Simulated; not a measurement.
# Cd3Y, r2SCAN: a self-consistent calculation at fixed positions

Program: an electronic-structure code (development build), plane waves with its own PAW datasets. The cell is strained, with displaced atoms. It was generated, and needn't be a real material.

## Input

Lengths are in Å, energies in eV and positions fractional. Keys for the starting density, mixing and convergence are left out.

```yaml
crystal:
  lattice:
    - [0.071754, 3.60024, 3.642958]
    - [3.684986, -0.034497, 3.749209]
    - [3.699875, 3.72138, -0.049386]
  atoms:
    - { symbol: Cd, position: [0.241907, 0.258637, 0.204649] }
    - { symbol: Cd, position: [0.803994, 0.740404, 0.790483] }
    - { symbol: "Y", position: [0.984337, 0.027817, 0.955514] }
    - { symbol: Cd, position: [0.489762, 0.432409, 0.53919] }
kpoints:
  mp_grid: { grid: [4, 4, 4], shift: [0.0, 0.5, 0.5] }
magnetization:
  spin_polarized: false
scf:
  occupations: { method: fermi_dirac }
  lower_state_search: "off"
hamiltonian:
  pseudopotentials: { kind: paw }
  xc: r2scan
basis:
  ecutwfc: 500
```

## Result

- Free energy: -28664.7039 eV per cell, -7166.1760 eV per atom (its zero depends on the PAW datasets)
- Energy extrapolated to zero smearing: -28664.6792 eV per cell
- Valence electrons: 71
- k-points at the start of the run: 32
- Spin: not polarised

Electrons near each atom are the smooth valence density's integral over a sphere (radii in Å: Cd 1.40, Y 1.40). The spheres may overlap, only waves up to 11 Å⁻¹ are summed, and the values aren't ionic charges.

| Atom | Electrons |
|---|---|
| Cd 1 | 18.79 |
| Cd 2 | 18.84 |
| Y 3 | 8.83 |
| Cd 4 | 18.71 |

Long-wave Fourier components of the smooth valence density, as the integral over the cell of the density times exp(-iG·r), in electrons:

| h k l | d, Å | Re | Im |
|---|---|---|---|
| 0 0 1 | 4.325 | -0.16 | 6.13 |
| 0 1 0 | 4.301 | -9.55 | -7.99 |
| 1 1 1 | 4.250 | -21.4 | -0.78 |
| 1 0 0 | 4.140 | -2.89 | -1.21 |
| 1 1 0 | 3.718 | -10.1 | 10.9 |
| 1 0 1 | 3.675 | -6.11 | 3.15 |
| 0 1 1 | 3.655 | -8.43 | 2.80 |
| 0 1 -1 | 2.671 | 37.1 | 5.41 |
| 1 2 1 | 2.628 | 36.5 | 4.85 |
| 1 1 2 | 2.623 | 34.8 | -0.13 |
| 1 0 -1 | 2.586 | 39.3 | -0.92 |
| 1 -1 0 | 2.561 | 38.0 | -6.43 |
| 2 1 1 | 2.560 | 34.2 | -0.41 |
| 1 2 0 | 2.268 | -4.68 | -9.06 |

This state isn't known to be the ground state.
